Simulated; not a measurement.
# Ag3Bi3Se6, r2SCAN: a self-consistent calculation at fixed positions

Program: an electronic-structure code (development build), plane waves with its own PAW datasets. The cell is disordered. It was generated, and needn't be a real material.

## Input

Lengths are in Å, energies in eV and positions fractional. Keys for the starting density, mixing and convergence are left out.

```yaml
crystal:
  lattice:
    - [7.711654, 0.422829, 0.789158]
    - [-0.135626, 6.659343, -0.281025]
    - [-0.385741, -0.792573, 6.63]
  atoms:
    - { symbol: Ag, position: [0.367201, 0.858771, 0.189525] }
    - { symbol: Bi, position: [0.069519, 0.274923, 0.277385] }
    - { symbol: Ag, position: [0.133438, 0.543163, 0.916584] }
    - { symbol: Ag, position: [0.36819, 0.258743, 0.603203] }
    - { symbol: Bi, position: [0.468847, 0.320329, 0.145416] }
    - { symbol: Bi, position: [0.748531, 0.415971, 0.815947] }
    - { symbol: Se, position: [0.717948, 0.125031, 0.415277] }
    - { symbol: Se, position: [0.011175, 0.883455, 0.691339] }
    - { symbol: Se, position: [0.5026, 0.832159, 0.609049] }
    - { symbol: Se, position: [0.710896, 0.892321, 0.96108] }
    - { symbol: Se, position: [0.977464, 0.833316, 0.259788] }
    - { symbol: Se, position: [0.753461, 0.550992, 0.399938] }
kpoints:
  mp_grid: { grid: [3, 3, 3], shift: [0.0, 0.0, 0.0] }
magnetization:
  spin_polarized: false
scf:
  occupations: { method: fermi_dirac }
  lower_state_search: "off"
hamiltonian:
  pseudopotentials: { kind: paw }
  xc: r2scan
basis:
  ecutwfc: 500
```

## Result

- Free energy: -92908.5921 eV per cell, -7742.3827 eV per atom (its zero depends on the PAW datasets)
- Energy extrapolated to zero smearing: -92908.4608 eV per cell
- Valence electrons: 198
- k-points at the start of the run: 14
- Spin: not polarised

Electrons near each atom are the smooth valence density's integral over a sphere (radii in Å: Ag 1.40, Bi 1.40, Se 1.40). The spheres may overlap, only waves up to 11 Å⁻¹ are summed, and the values aren't ionic charges.

| Atom | Electrons |
|---|---|
| Ag 1 | 17.83 |
| Bi 2 | 12.67 |
| Ag 3 | 17.84 |
| Ag 4 | 17.83 |
| Bi 5 | 12.70 |
| Bi 6 | 12.61 |
| Se 7 | 14.82 |
| Se 8 | 14.67 |
| Se 9 | 14.71 |
| Se 10 | 14.70 |
| Se 11 | 14.77 |
| Se 12 | 14.78 |

Long-wave Fourier components of the smooth valence density, as the integral over the cell of the density times exp(-iG·r), in electrons:

| h k l | d, Å | Re | Im |
|---|---|---|---|
| 1 0 0 | 7.753 | -4.67 | 11.0 |
| 0 0 1 | 6.597 | -9.33 | -12.0 |
| 0 1 0 | 6.577 | 8.04 | 8.67 |
| 1 0 1 | 5.133 | 8.38 | -12.5 |
| 1 1 0 | 5.108 | -12.9 | 18.0 |
| 0 1 -1 | 5.083 | -8.87 | 23.5 |
| 1 -1 0 | 4.928 | -3.23 | -10.5 |
| 1 0 -1 | 4.923 | 9.64 | -9.46 |
| 0 1 1 | 4.324 | -14.8 | 5.57 |
| 1 -1 1 | 4.260 | -13.5 | 18.4 |
| 1 1 -1 | 4.242 | 8.37 | 21.0 |
| 2 0 0 | 3.877 | 3.32 | 1.68 |
| 1 1 1 | 3.862 | -14.8 | 7.86 |
| 1 -1 -1 | 3.696 | -10.2 | 10.9 |

This state isn't known to be the ground state.
